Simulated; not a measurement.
# Se4Mo4As2, PBE with spin-orbit coupling: a self-consistent calculation at fixed positions

Program: an electronic-structure code (development build), plane waves with its own PAW datasets. The cell is a known structure type with other elements put in, at an estimated volume. It was generated, and needn't be a real material.

## Input

Lengths are in Å, energies in eV and positions fractional. Keys for the starting density, mixing and convergence are left out.

```yaml
crystal:
  lattice:
    - [6.596764, 0.0, 0.0]
    - [0.0, 3.22512, 0.0]
    - [-2.5245, 0.0, 9.138351]
  atoms:
    - { symbol: Se, position: [0.2783, 0.25, 0.9891] }
    - { symbol: Se, position: [0.7217, 0.75, 0.0109] }
    - { symbol: Mo, position: [0.6645, 0.25, 0.4802] }
    - { symbol: Mo, position: [0.3355, 0.75, 0.5198] }
    - { symbol: As, position: [0.9971, 0.25, 0.3378] }
    - { symbol: As, position: [0.0029, 0.75, 0.6622] }
    - { symbol: Se, position: [0.526, 0.25, 0.6933] }
    - { symbol: Se, position: [0.474, 0.75, 0.3067] }
    - { symbol: Mo, position: [0.8943, 0.25, 0.8857] }
    - { symbol: Mo, position: [0.1057, 0.75, 0.1143] }
kpoints:
  mp_grid: { grid: [3, 6, 2], shift: [0.5, 0.0, 0.5] }
magnetization:
  noncollinear: true
  spin_orbit: true
scf:
  occupations: { method: fermi_dirac }
hamiltonian:
  pseudopotentials: { kind: paw_fr }
  xc: pbe
basis:
  ecutwfc: 420
```

## Result

- Free energy: -51421.3948 eV per cell, -5142.1395 eV per atom (its zero depends on the PAW datasets)
- Energy extrapolated to zero smearing: -51421.3297 eV per cell
- Valence electrons: 150
- k-points at the start of the run: 12
- Spin: spinor wavefunctions, with every site's spin moment under 0.01 μB

Electrons near each atom are the smooth valence density's integral over a sphere (radii in Å: Se 1.40, Mo 1.40, As 1.40). The spheres may overlap, only waves up to 11 Å⁻¹ are summed, and the values aren't ionic charges.

| Atom | Electrons |
|---|---|
| Se 1 | 15.28 |
| Se 2 | 15.28 |
| Mo 3 | 12.82 |
| Mo 4 | 12.82 |
| As 5 | 13.89 |
| As 6 | 13.89 |
| Se 7 | 15.48 |
| Se 8 | 15.48 |
| Mo 9 | 12.83 |
| Mo 10 | 12.83 |

Long-wave Fourier components of the smooth valence density, as its integral over the cell times exp(-iG·r), in electrons:

| h k l | d, Å | Re | Im |
|---|---|---|---|
| 0 0 1 | 9.138 | -1.39 | 0.00 |
| 1 0 -1 | 6.026 | 26.0 | 0.00 |
| 1 0 1 | 4.669 | 6.91 | 0.00 |
| 0 0 2 | 4.569 | 18.6 | 0.00 |
| 1 0 -2 | 4.291 | 6.91 | 0.00 |
| 1 0 2 | 3.316 | -11.7 | 0.00 |
| 2 0 -1 | 3.287 | -23.8 | 0.00 |
| 2 0 0 | 3.179 | 17.3 | 0.00 |
| 1 0 -3 | 3.086 | -4.72 | 0.00 |
| 0 0 3 | 3.046 | 37.8 | 0.00 |
| 0 1 1 | 3.041 | 13.0 | 0.00 |
| 0 1 -1 | 3.041 | -13.0 | 0.00 |
| 2 0 -2 | 3.013 | -33.6 | 0.00 |
| 1 1 0 | 2.876 | 4.61 | 0.00 |

This state isn't known to be the ground state.
